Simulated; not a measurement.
# TeAu3Pb2P4, a composed functional: a self-consistent calculation at fixed positions

Program: an electronic-structure code (development build), plane waves with its own PAW datasets. The cell is a crystal's, with a point defect. It was generated, and needn't be a real material.

## Input

Lengths are in Å, energies in eV and positions fractional. Keys for the starting density, mixing and convergence are left out.

```yaml
crystal:
  lattice:
    - [3.246585, 0.00373, -0.047678]
    - [1.616739, -5.673024, -0.043783]
    - [0.165268, -0.039351, -11.515721]
  atoms:
    - { symbol: Te, position: [0.2196, 0.55172, 0.749046] }
    - { symbol: Au, position: [0.799483, 0.444021, 0.252293] }
    - { symbol: Au, position: [0.04618, 0.999418, 0.001231] }
    - { symbol: Au, position: [0.019267, 0.001917, 0.500874] }
    - { symbol: Pb, position: [0.471846, 0.031384, 0.751038] }
    - { symbol: Pb, position: [0.521999, 0.959436, 0.242265] }
    - { symbol: P, position: [0.203984, 0.600987, 0.951353] }
    - { symbol: P, position: [0.805938, 0.413744, 0.462421] }
    - { symbol: P, position: [0.789271, 0.397717, 0.039594] }
    - { symbol: P, position: [0.176782, 0.601055, 0.547635] }
kpoints:
  mp_grid: { grid: [6, 3, 2], shift: [0.0, 0.0, 0.5] }
magnetization:
  spin_polarized: false
scf:
  occupations: { method: fermi_dirac }
  lower_state_search: "off"
hamiltonian:
  pseudopotentials: { kind: paw }
  xc: { exchange: r2scan, correlation: pbesol }
basis:
  ecutwfc: 500
```

## Result

- Free energy: -73453.4055 eV per cell, -7345.3405 eV per atom (its zero depends on the PAW datasets)
- Energy extrapolated to zero smearing: -73453.3650 eV per cell
- Valence electrons: 121
- k-points at the start of the run: 18
- Spin: not polarised

Electrons near each atom are the smooth valence density's integral over a sphere (radii in Å: Te 1.40, Au 1.40, Pb 1.40, P 1.39). The spheres may overlap, only waves up to 11 Å⁻¹ are summed, and the values aren't ionic charges.

| Atom | Electrons |
|---|---|
| Te 1 | 14.44 |
| Au 2 | 17.90 |
| Au 3 | 18.01 |
| Au 4 | 17.96 |
| Pb 5 | 12.01 |
| Pb 6 | 11.94 |
| P 7 | 5.09 |
| P 8 | 5.01 |
| P 9 | 4.93 |
| P 10 | 5.20 |

Long-wave Fourier components of the smooth valence density, as its integral over the cell times exp(-iG·r), in electrons:

| h k l | d, Å | Re | Im |
|---|---|---|---|
| 0 0 1 | 11.512 | 0.36 | -2.52 |
| 0 0 2 | 5.756 | -7.11 | -1.12 |
| 0 1 0 | 5.675 | 14.9 | -0.58 |
| 0 1 1 | 5.104 | -5.77 | 2.69 |
| 0 1 -1 | 5.076 | 7.87 | -2.39 |
| 0 1 2 | 4.055 | 27.2 | -0.88 |
| 0 1 -2 | 4.027 | 26.6 | 2.05 |
| 0 0 3 | 3.837 | -0.81 | 3.15 |
| 0 1 3 | 3.189 | -1.10 | -3.14 |
| 0 1 -3 | 3.168 | -2.51 | 2.51 |
| 1 0 0 | 3.123 | 16.5 | -3.14 |
| 1 1 0 | 3.119 | 12.1 | -8.18 |
| 1 0 1 | 3.034 | 23.4 | -3.75 |
| 1 1 1 | 3.033 | -24.3 | -0.95 |

This state isn't known to be the ground state.
